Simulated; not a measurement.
# Te4Fe2Re2, PBE: a self-consistent calculation at fixed positions

Program: an electronic-structure code (development build), plane waves with its own PAW datasets. The cell is a known structure type with other elements put in, at an estimated volume. It was generated, and needn't be a real material.

## Input

Lengths are in Å, energies in eV and positions fractional. Keys for the starting density, mixing and convergence are left out.

```yaml
crystal:
  lattice:
    - [0.0, 5.99443, 0.0]
    - [5.99443, 0.0, 0.0]
    - [2.997215, 2.997215, -5.920202]
  atoms:
    - { symbol: Te, position: [0.375, 0.375, 0.75] }
    - { symbol: Te, position: [0.625, 0.125, 0.25] }
    - { symbol: Te, position: [0.875, 0.875, 0.75] }
    - { symbol: Te, position: [0.125, 0.625, 0.25] }
    - { symbol: Fe, position: [0.0, 0.0, 0.0] }
    - { symbol: Fe, position: [0.75, 0.25, 0.5] }
    - { symbol: Re, position: [0.5, 0.5, 0.0] }
    - { symbol: Re, position: [0.25, 0.75, 0.5] }
kpoints:
  mp_grid: { grid: [4, 4, 3], shift: [0.5, 0.5, 0.5] }
magnetization:
  spin_polarized: false
scf:
  occupations: { method: fermi_dirac }
  lower_state_search: "off"
hamiltonian:
  pseudopotentials: { kind: paw }
  xc: pbe
basis:
  ecutwfc: 420
```

## Result

- Free energy: -58610.3632 eV per cell, -7326.2954 eV per atom (its zero depends on the PAW datasets)
- Energy extrapolated to zero smearing: -58610.2191 eV per cell
- Valence electrons: 126
- k-points at the start of the run: 16
- Spin: not polarised

Electrons near each atom are the smooth valence density's integral over a sphere (radii in Å: Te 1.40, Fe 1.40, Re 1.40). The spheres may overlap, only waves up to 11 Å⁻¹ are summed, and the values aren't ionic charges.

| Atom | Electrons |
|---|---|
| Te 1 | 14.29 |
| Te 2 | 14.29 |
| Te 3 | 14.29 |
| Te 4 | 14.29 |
| Fe 5 | 15.54 |
| Fe 6 | 15.54 |
| Re 7 | 13.67 |
| Re 8 | 13.67 |

Long-wave Fourier components of the smooth valence density, as its integral over the cell times exp(-iG·r), in electrons:

| h k l | d, Å | Re | Im |
|---|---|---|---|
| 0 1 0 | 5.348 | 1.99 | -1.99 |
| 0 1 1 | 5.348 | 1.99 | 1.99 |
| 1 0 0 | 5.348 | 1.99 | 1.99 |
| 1 0 1 | 5.348 | 1.99 | -1.99 |
| 1 1 0 | 3.446 | 43.3 | 41.7 |
| 1 1 2 | 3.446 | 43.3 | -41.7 |
| 1 -1 1 | 3.446 | 43.3 | 41.7 |
| 1 -1 -1 | 3.446 | 43.3 | -41.7 |
| 0 1 2 | 3.296 | 3.00 | -3.00 |
| 0 1 -1 | 3.296 | 3.00 | 3.00 |
| 1 0 2 | 3.296 | 3.00 | 3.00 |
| 1 0 -1 | 3.296 | 3.00 | -3.00 |
| 0 2 1 | 2.997 | 1.98 | 0.00 |
| 2 0 1 | 2.997 | 1.98 | 0.00 |

This state isn't known to be the ground state.
